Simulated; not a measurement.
# S8Ta2, PBE: a self-consistent calculation at fixed positions

Program: an electronic-structure code (development build), plane waves with its own PAW datasets. The cell is a known structure type with other elements put in, then strained and with its atoms displaced. It was generated, and needn't be a real material.

## Input

Lengths are in Å, energies in eV and positions fractional. Keys for the starting density, mixing and convergence are left out.

```yaml
crystal:
  lattice:
    - [-0.106199, 6.405103, 0.085925]
    - [5.690887, -3.295803, -0.163232]
    - [-0.450144, 3.13383, -5.633009]
  atoms:
    - { symbol: S, position: [0.187473, 0.209675, 0.83956] }
    - { symbol: S, position: [0.823416, 0.793719, 0.161414] }
    - { symbol: S, position: [0.283639, 0.76433, 0.180908] }
    - { symbol: S, position: [0.717448, 0.244175, 0.813922] }
    - { symbol: S, position: [0.271833, 0.745223, 0.702918] }
    - { symbol: S, position: [0.229217, 0.257228, 0.302071] }
    - { symbol: S, position: [0.725896, 0.261195, 0.300411] }
    - { symbol: S, position: [0.769584, 0.743468, 0.69434] }
    - { symbol: Ta, position: [0.276225, 0.999291, 0.002308] }
    - { symbol: Ta, position: [0.726676, 0.002299, 0.003048] }
kpoints:
  mp_grid: { grid: [4, 3, 3], shift: [0.0, 0.5, 0.0] }
magnetization:
  spin_polarized: false
scf:
  occupations: { method: fermi_dirac }
  lower_state_search: "off"
hamiltonian:
  pseudopotentials: { kind: paw }
  xc: pbe
basis:
  ecutwfc: 420
```

## Result

- Free energy: -27078.3493 eV per cell, -2707.8349 eV per atom (its zero depends on the PAW datasets)
- Energy extrapolated to zero smearing: -27078.1741 eV per cell
- Valence electrons: 74
- k-points at the start of the run: 19
- Spin: not polarised

Electrons near each atom are the smooth valence density's integral over a sphere (radii in Å: S 1.32, Ta 1.40). The spheres may overlap, only waves up to 11 Å⁻¹ are summed, and the values aren't ionic charges.

| Atom | Electrons |
|---|---|
| S 1 | 5.38 |
| S 2 | 5.40 |
| S 3 | 5.57 |
| S 4 | 5.46 |
| S 5 | 5.26 |
| S 6 | 5.23 |
| S 7 | 5.26 |
| S 8 | 5.19 |
| Ta 9 | 12.26 |
| Ta 10 | 12.08 |

Long-wave Fourier components of the smooth valence density, as its integral over the cell times exp(-iG·r), in electrons:

| h k l | d, Å | Re | Im |
|---|---|---|---|
| 0 0 1 | 5.682 | 23.8 | -0.31 |
| 0 1 0 | 5.630 | 23.0 | -0.14 |
| 1 -1 1 | 5.062 | -2.70 | -0.14 |
| 1 -1 0 | 5.055 | -3.26 | -0.60 |
| 1 0 0 | 5.030 | -1.40 | -0.11 |
| 1 0 1 | 4.852 | -2.79 | -0.52 |
| 0 1 -1 | 4.101 | 20.3 | 0.38 |
| 0 1 1 | 3.904 | 17.1 | -0.39 |
| 2 -1 1 | 3.200 | -13.4 | 0.01 |
| 1 0 -1 | 3.186 | -0.78 | -0.16 |
| 1 -2 1 | 3.184 | -1.57 | 0.36 |
| 1 -1 2 | 3.149 | -0.94 | 0.30 |
| 1 -1 -1 | 3.143 | -1.62 | -0.04 |
| 1 -2 0 | 3.133 | -1.28 | 0.04 |

This state isn't known to be the ground state.
